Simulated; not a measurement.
# KF2, PBE: a self-consistent calculation at fixed positions

Program: an electronic-structure code (development build), plane waves with its own PAW datasets. The system is an isolated atom, molecule or cluster in a periodic box.

## Input

Lengths are in Å, energies in eV and positions fractional. Keys for the starting density, mixing and convergence are left out.

```yaml
crystal:
  lattice:
    - [14.313359, 0.0, 0.0]
    - [0.0, 14.313359, 0.0]
    - [0.0, 0.0, 14.313359]
  atoms:
    - { symbol: K, position: [0.5, 0.5, 0.5] }
    - { symbol: F, position: [0.655174132, 0.5, 0.607649031] }
    - { symbol: F, position: [0.344825868, 0.5, 0.607649031] }
kpoints:
  mp_grid: { grid: [1, 1, 1], shift: [0.0, 0.0, 0.0] }
magnetization:
  spin_polarized: false
scf:
  occupations: { method: gaussian, width: 0.0527 }
  lower_state_search: "off"
hamiltonian:
  pseudopotentials: { kind: paw }
  xc: pbe
basis:
  ecutwfc: 420
```

## Result

- Free energy: -3152.1275 eV per cell, -1050.7092 eV per atom (its zero depends on the PAW datasets)
- Energy extrapolated to zero smearing: -3152.0956 eV per cell
- Valence electrons: 23
- k-points at the start of the run: 1
- Spin: not polarised

Electrons near each atom are the smooth valence density's integral over a sphere (radii in Å: K 1.40, F 0.96). The spheres may overlap, only waves up to 11 Å⁻¹ are summed, and the values aren't ionic charges.

| Atom | Electrons |
|---|---|
| K 1 | 7.78 |
| F 2 | 6.46 |
| F 3 | 6.46 |

Long-wave Fourier components of the smooth valence density, as its integral over the cell times exp(-iG·r), in electrons:

| h k l | d, Å | Re | Im |
|---|---|---|---|
| 0 0 1 | 14.313 | -19.4 | 9.16 |
| 0 1 0 | 14.313 | -22.6 | 0.00 |
| 1 0 0 | 14.313 | -16.2 | 0.00 |
| 0 1 1 | 10.121 | 19.1 | -9.02 |
| 0 1 -1 | 10.121 | 19.1 | 9.02 |
| 1 0 1 | 10.121 | 14.1 | -5.07 |
| 1 0 -1 | 10.121 | 14.1 | 5.07 |
| 1 1 0 | 10.121 | 15.9 | 0.00 |
| 1 -1 0 | 10.121 | 15.9 | 0.00 |
| 1 1 1 | 8.264 | -13.9 | 4.99 |
| 1 1 -1 | 8.264 | -13.9 | -4.99 |
| 1 -1 1 | 8.264 | -13.9 | 4.99 |
| 1 -1 -1 | 8.264 | -13.9 | -4.99 |
| 0 0 2 | 7.157 | 10.5 | -13.7 |

This state isn't known to be the ground state.
